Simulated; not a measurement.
# Sr4La, PBE: a self-consistent calculation at fixed positions

Program: an electronic-structure code (development build), plane waves with its own PAW datasets. The cell is a crystal's, with a point defect. It was generated, and needn't be a real material.

## Input

Lengths are in Å, energies in eV and positions fractional. Keys for the starting density, mixing and convergence are left out.

```yaml
crystal:
  lattice:
    - [4.625556, -0.01783, 0.0466]
    - [-0.01783, 4.657949, -0.017916]
    - [0.093855, -0.036085, 9.376636]
  atoms:
    - { symbol: Sr, position: [0.005469, 0.002425, 0.996404] }
    - { symbol: Sr, position: [0.527195, 0.493718, 0.998271] }
    - { symbol: Sr, position: [0.505272, 0.007586, 0.638578] }
    - { symbol: Sr, position: [0.995154, 0.50953, 0.364023] }
    - { symbol: La, position: [0.502205, 0.995885, 0.266778] }
kpoints:
  mp_grid: { grid: [4, 4, 2], shift: [0.0, 0.0, 0.0] }
magnetization:
  spin_polarized: false
scf:
  occupations: { method: fermi_dirac }
  lower_state_search: "off"
hamiltonian:
  pseudopotentials: { kind: paw }
  xc: pbe
basis:
  ecutwfc: 420
```

## Result

- Free energy: -20424.2429 eV per cell, -4084.8486 eV per atom (its zero depends on the PAW datasets)
- Energy extrapolated to zero smearing: -20424.1291 eV per cell
- Valence electrons: 51
- k-points at the start of the run: 20
- Spin: not polarised

Electrons near each atom are the smooth valence density's integral over a sphere (radii in Å: Sr 1.40, La 1.40). The spheres may overlap, only waves up to 11 Å⁻¹ are summed, and the values aren't ionic charges.

| Atom | Electrons |
|---|---|
| Sr 1 | 8.18 |
| Sr 2 | 8.18 |
| Sr 3 | 7.99 |
| Sr 4 | 8.11 |
| La 5 | 8.38 |

Long-wave Fourier components of the smooth valence density, as its integral over the cell times exp(-iG·r), in electrons:

| h k l | d, Å | Re | Im |
|---|---|---|---|
| 0 0 1 | 9.375 | 5.31 | -9.41 |
| 0 0 2 | 4.688 | 4.79 | 1.99 |
| 0 1 0 | 4.658 | 6.83 | -0.10 |
| 1 0 0 | 4.625 | -6.68 | 1.44 |
| 0 1 -1 | 4.184 | -1.19 | -3.83 |
| 1 0 1 | 4.181 | 0.67 | -2.68 |
| 0 1 1 | 4.159 | 0.17 | 2.99 |
| 1 0 -1 | 4.115 | 0.51 | 3.85 |
| 1 0 2 | 3.326 | 4.58 | 9.80 |
| 0 1 -2 | 3.317 | -3.94 | 8.55 |
| 1 -1 0 | 3.294 | -4.74 | -1.47 |
| 0 1 2 | 3.292 | -5.01 | -9.26 |
| 1 1 0 | 3.269 | -4.63 | -0.39 |
| 1 0 -2 | 3.260 | 4.46 | -8.46 |

This state isn't known to be the ground state.
